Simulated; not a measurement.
# K2Sn2Cr2, r2SCAN: a self-consistent calculation at fixed positions

Program: an electronic-structure code (development build), plane waves with its own PAW datasets. The cell is a known structure type with other elements put in, at an estimated volume. It was generated, and needn't be a real material.

## Input

Lengths are in Å, energies in eV and positions fractional. Keys for the starting density, mixing and convergence are left out.

```yaml
crystal:
  lattice:
    - [3.98985, 0.0, 0.0]
    - [-1.994925, 3.455315, 0.0]
    - [0.0, 0.0, 12.465605]
  atoms:
    - { symbol: K, position: [0.3333, 0.6667, 0.0] }
    - { symbol: K, position: [0.6666, 0.3333, 0.5] }
    - { symbol: Sn, position: [0.0, 0.0, 0.2823] }
    - { symbol: Sn, position: [0.0, 0.0, 0.7823] }
    - { symbol: Cr, position: [0.3333, 0.6667, 0.6795] }
    - { symbol: Cr, position: [0.6666, 0.3333, 0.1795] }
kpoints:
  mp_grid: { grid: [5, 5, 2], shift: [0.0, 0.0, 0.0] }
magnetization:
  spin_polarized: false
scf:
  occupations: { method: fermi_dirac }
  lower_state_search: "off"
hamiltonian:
  pseudopotentials: { kind: paw }
  xc: r2scan
basis:
  ecutwfc: 500
```

## Result

- Free energy: -21919.9269 eV per cell, -3653.3211 eV per atom (its zero depends on the PAW datasets)
- Energy extrapolated to zero smearing: -21919.7529 eV per cell
- Valence electrons: 74
- k-points at the start of the run: 18
- Spin: not polarised

Electrons near each atom are the smooth valence density's integral over a sphere (radii in Å: K 1.40, Sn 1.40, Cr 1.40). The spheres may overlap, only waves up to 11 Å⁻¹ are summed, and the values aren't ionic charges.

| Atom | Electrons |
|---|---|
| K 1 | 7.89 |
| K 2 | 7.89 |
| Sn 3 | 12.36 |
| Sn 4 | 12.36 |
| Cr 5 | 13.08 |
| Cr 6 | 13.08 |

Long-wave Fourier components of the smooth valence density, as its integral over the cell times exp(-iG·r), in electrons:

| h k l | d, Å | Re | Im |
|---|---|---|---|
| 0 0 2 | 6.233 | -23.2 | -9.88 |
| 0 1 0 | 3.455 | 2.51 | 0.00 |
| 1 0 0 | 3.455 | 2.50 | 0.00 |
| 1 -1 0 | 3.455 | 2.50 | 0.00 |
| 0 1 1 | 3.330 | -15.6 | 2.17 |
| 0 1 -1 | 3.330 | 15.6 | 2.17 |
| 1 0 1 | 3.330 | 15.6 | -2.17 |
| 1 0 -1 | 3.330 | -15.6 | -2.18 |
| 1 -1 1 | 3.330 | -15.6 | 2.17 |
| 1 -1 -1 | 3.330 | 15.6 | 2.18 |
| 0 0 4 | 3.116 | 18.2 | 6.55 |
| 0 1 2 | 3.022 | -14.2 | 13.7 |
| 0 1 -2 | 3.022 | -14.2 | -13.7 |
| 1 0 2 | 3.022 | -14.2 | 13.7 |

This state isn't known to be the ground state.
